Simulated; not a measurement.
# RbCd4As3, PBE: a self-consistent calculation at fixed positions

Program: an electronic-structure code (development build), plane waves with its own PAW datasets. The cell is strained, with displaced atoms. It was generated, and needn't be a real material.

## Input

Lengths are in Å, energies in eV and positions fractional. Keys for the starting density, mixing and convergence are left out.

```yaml
crystal:
  lattice:
    - [4.212865, 0.027225, -0.046178]
    - [-2.082855, 4.028551, 0.095713]
    - [-2.225652, 1.564547, 11.852778]
  atoms:
    - { symbol: Rb, position: [0.469255, 0.466908, 0.461381] }
    - { symbol: Cd, position: [0.116993, 0.911589, 0.272744] }
    - { symbol: Cd, position: [0.90764, 0.087253, 0.744671] }
    - { symbol: Cd, position: [0.367831, 0.735044, 0.898487] }
    - { symbol: Cd, position: [0.768623, 0.296214, 0.103633] }
    - { symbol: As, position: [0.142729, 0.727302, 0.698363] }
    - { symbol: As, position: [0.679536, 0.178895, 0.310072] }
    - { symbol: As, position: [0.939461, 0.945338, 0.003703] }
kpoints:
  mp_grid: { grid: [5, 5, 2], shift: [0.0, 0.0, 0.0] }
magnetization:
  spin_polarized: false
scf:
  occupations: { method: fermi_dirac, width: 0.0101 }
  lower_state_search: "off"
hamiltonian:
  pseudopotentials: { kind: paw }
  xc: pbe
basis:
  ecutwfc: 420
```

## Result

- Free energy: -50852.3013 eV per cell, -6356.5377 eV per atom (its zero depends on the PAW datasets)
- Energy extrapolated to zero smearing: -50852.3012 eV per cell
- Valence electrons: 134
- k-points at the start of the run: 26
- Spin: not polarised

Electrons near each atom are the smooth valence density's integral over a sphere (radii in Å: Rb 1.40, Cd 1.40, As 1.40). The spheres may overlap, only waves up to 11 Å⁻¹ are summed, and the values aren't ionic charges.

| Atom | Electrons |
|---|---|
| Rb 1 | 7.53 |
| Cd 2 | 19.08 |
| Cd 3 | 18.85 |
| Cd 4 | 18.94 |
| Cd 5 | 18.82 |
| As 6 | 14.23 |
| As 7 | 14.60 |
| As 8 | 14.21 |

Long-wave Fourier components of the smooth valence density, as its integral over the cell times exp(-iG·r), in electrons:

| h k l | d, Å | Re | Im |
|---|---|---|---|
| 0 0 1 | 11.797 | 24.0 | -2.10 |
| 0 0 2 | 5.899 | -25.8 | 7.43 |
| 0 1 0 | 3.997 | 29.9 | 4.58 |
| 0 1 1 | 3.971 | -15.3 | 1.73 |
| 0 0 3 | 3.932 | 25.1 | -7.28 |
| 1 0 0 | 3.733 | 23.2 | 6.78 |
| 1 -1 -1 | 3.709 | 23.7 | 5.77 |
| 1 0 -1 | 3.675 | -9.06 | 1.71 |
| 0 1 -1 | 3.624 | 29.7 | 7.91 |
| 1 -1 0 | 3.609 | -18.9 | 2.36 |
| 0 1 2 | 3.567 | -38.7 | 9.10 |
| 1 -1 -2 | 3.471 | 25.5 | 2.37 |
| 1 0 1 | 3.454 | 20.8 | 14.5 |
| 1 0 -2 | 3.320 | -36.4 | 23.3 |

This state isn't known to be the ground state.
